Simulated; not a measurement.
# Tl, a composed functional: a self-consistent calculation at fixed positions

Program: an electronic-structure code (development build), plane waves with its own PAW datasets. The system is an isolated atom, molecule or cluster in a periodic box.

## Input

Lengths are in Å, energies in eV and positions fractional. Keys for the starting density, mixing and convergence are left out.

```yaml
crystal:
  lattice:
    - [8.437586, 0.0, 0.0]
    - [0.0, 11.990799, 0.0]
    - [0.0, 0.0, 10.929746]
  atoms:
    - { symbol: Tl, position: [0.505162, 0.112163, 0.217719] }
kpoints:
  mp_grid: { grid: [1, 1, 1], shift: [0.0, 0.0, 0.0] }
magnetization:
  spin_polarized: false
scf:
  occupations: { method: fermi_dirac, width: 0.0291 }
  lower_state_search: "off"
hamiltonian:
  pseudopotentials: { kind: paw }
  xc:
    exchange: { pbe: { weight: 1.0, kappa: 0.579, mu: 0.2571 } }
    correlation: pbe
basis:
  ecutwfc: 420
```

## Result

- Free energy: -11489.0727 eV per cell, -11489.0727 eV per atom (its zero depends on the PAW datasets)
- Energy extrapolated to zero smearing: -11489.0347 eV per cell
- Valence electrons: 13
- k-points at the start of the run: 1
- Spin: not polarised

Electrons near each atom are the smooth valence density's integral over a sphere (radii in Å: Tl 1.40). The spheres may overlap, only waves up to 11 Å⁻¹ are summed, and the values aren't ionic charges.

| Atom | Electrons |
|---|---|
| Tl 1 | 11.13 |

Long-wave Fourier components of the smooth valence density, as its integral over the cell times exp(-iG·r), in electrons:

| h k l | d, Å | Re | Im |
|---|---|---|---|
| 0 1 0 | 11.991 | 9.39 | -7.99 |
| 0 0 1 | 10.930 | 2.46 | -12.0 |
| 1 0 0 | 8.438 | -11.8 | 0.38 |
| 0 1 1 | 8.078 | -5.59 | -10.2 |
| 0 1 -1 | 8.078 | 9.16 | 7.16 |
| 1 1 0 | 6.900 | -8.35 | 7.58 |
| 1 -1 0 | 6.900 | -8.82 | -7.02 |
| 1 0 1 | 6.679 | -1.90 | 11.0 |
| 1 0 -1 | 6.679 | -2.61 | -10.9 |
| 0 2 0 | 5.995 | 1.72 | -10.6 |
| 1 1 1 | 5.835 | 5.44 | 9.20 |
| 1 1 -1 | 5.835 | -8.63 | -6.30 |
| 1 -1 1 | 5.835 | -8.20 | 6.85 |
| 1 -1 -1 | 5.835 | 4.84 | -9.53 |

This state isn't known to be the ground state.
